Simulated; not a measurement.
# Sc4Ru4, PBE: a self-consistent calculation at fixed positions

Program: an electronic-structure code (development build), plane waves with its own PAW datasets. The cell is strained, with displaced atoms. It was generated, and needn't be a real material.

## Input

Lengths are in Å, energies in eV and positions fractional. Keys for the starting density, mixing and convergence are left out.

```yaml
crystal:
  lattice:
    - [3.267754, 3.246805, -3.251366]
    - [-3.231869, 3.232525, 3.27297]
    - [3.211872, 0.028745, 3.224228]
  atoms:
    - { symbol: Sc, position: [0.256802, 0.258068, 0.494219] }
    - { symbol: Sc, position: [0.741791, 0.743651, 0.513264] }
    - { symbol: Sc, position: [0.498797, 0.005247, 0.000483] }
    - { symbol: Sc, position: [0.997007, 0.499502, 0.016042] }
    - { symbol: Ru, position: [0.991533, 0.993983, 0.97255] }
    - { symbol: Ru, position: [0.499324, 0.476338, 0.986571] }
    - { symbol: Ru, position: [0.745362, 0.239465, 0.49732] }
    - { symbol: Ru, position: [0.2454, 0.753673, 0.505457] }
kpoints:
  mp_grid: { grid: [4, 4, 4], shift: [0.0, 0.5, 0.5] }
magnetization:
  spin_polarized: false
scf:
  occupations: { method: fermi_dirac }
  lower_state_search: "off"
hamiltonian:
  pseudopotentials: { kind: paw }
  xc: pbe
basis:
  ecutwfc: 420
```

## Result

- Free energy: -32061.9427 eV per cell, -4007.7428 eV per atom (its zero depends on the PAW datasets)
- Energy extrapolated to zero smearing: -32061.8147 eV per cell
- Valence electrons: 108
- k-points at the start of the run: 32
- Spin: not polarised

Electrons near each atom are the smooth valence density's integral over a sphere (radii in Å: Sc 1.40, Ru 1.40). The spheres may overlap, only waves up to 11 Å⁻¹ are summed, and the values aren't ionic charges.

| Atom | Electrons |
|---|---|
| Sc 1 | 9.82 |
| Sc 2 | 9.81 |
| Sc 3 | 9.83 |
| Sc 4 | 9.79 |
| Ru 5 | 15.12 |
| Ru 6 | 15.17 |
| Ru 7 | 15.14 |
| Ru 8 | 15.13 |

Long-wave Fourier components of the smooth valence density, as its integral over the cell times exp(-iG·r), in electrons:

| h k l | d, Å | Re | Im |
|---|---|---|---|
| 1 0 0 | 5.307 | -0.88 | 0.76 |
| 0 1 0 | 5.291 | 0.54 | -1.80 |
| 1 -1 0 | 4.605 | -0.10 | -2.16 |
| 0 0 1 | 4.551 | -0.24 | 3.03 |
| 0 1 1 | 3.472 | -1.66 | 0.17 |
| 1 0 1 | 3.468 | 0.12 | 0.89 |
| 1 0 -1 | 3.441 | 0.86 | 0.38 |
| 0 1 -1 | 3.429 | 1.03 | -3.10 |
| 1 -1 -1 | 3.243 | 14.0 | -5.22 |
| 1 1 0 | 3.240 | 14.3 | 3.64 |
| 1 -1 1 | 3.231 | 14.2 | 1.81 |
| 2 -1 0 | 2.777 | -1.30 | 1.92 |
| 1 -2 0 | 2.771 | -1.70 | 2.05 |
| 1 1 1 | 2.655 | -0.47 | 3.85 |

This state isn't known to be the ground state.
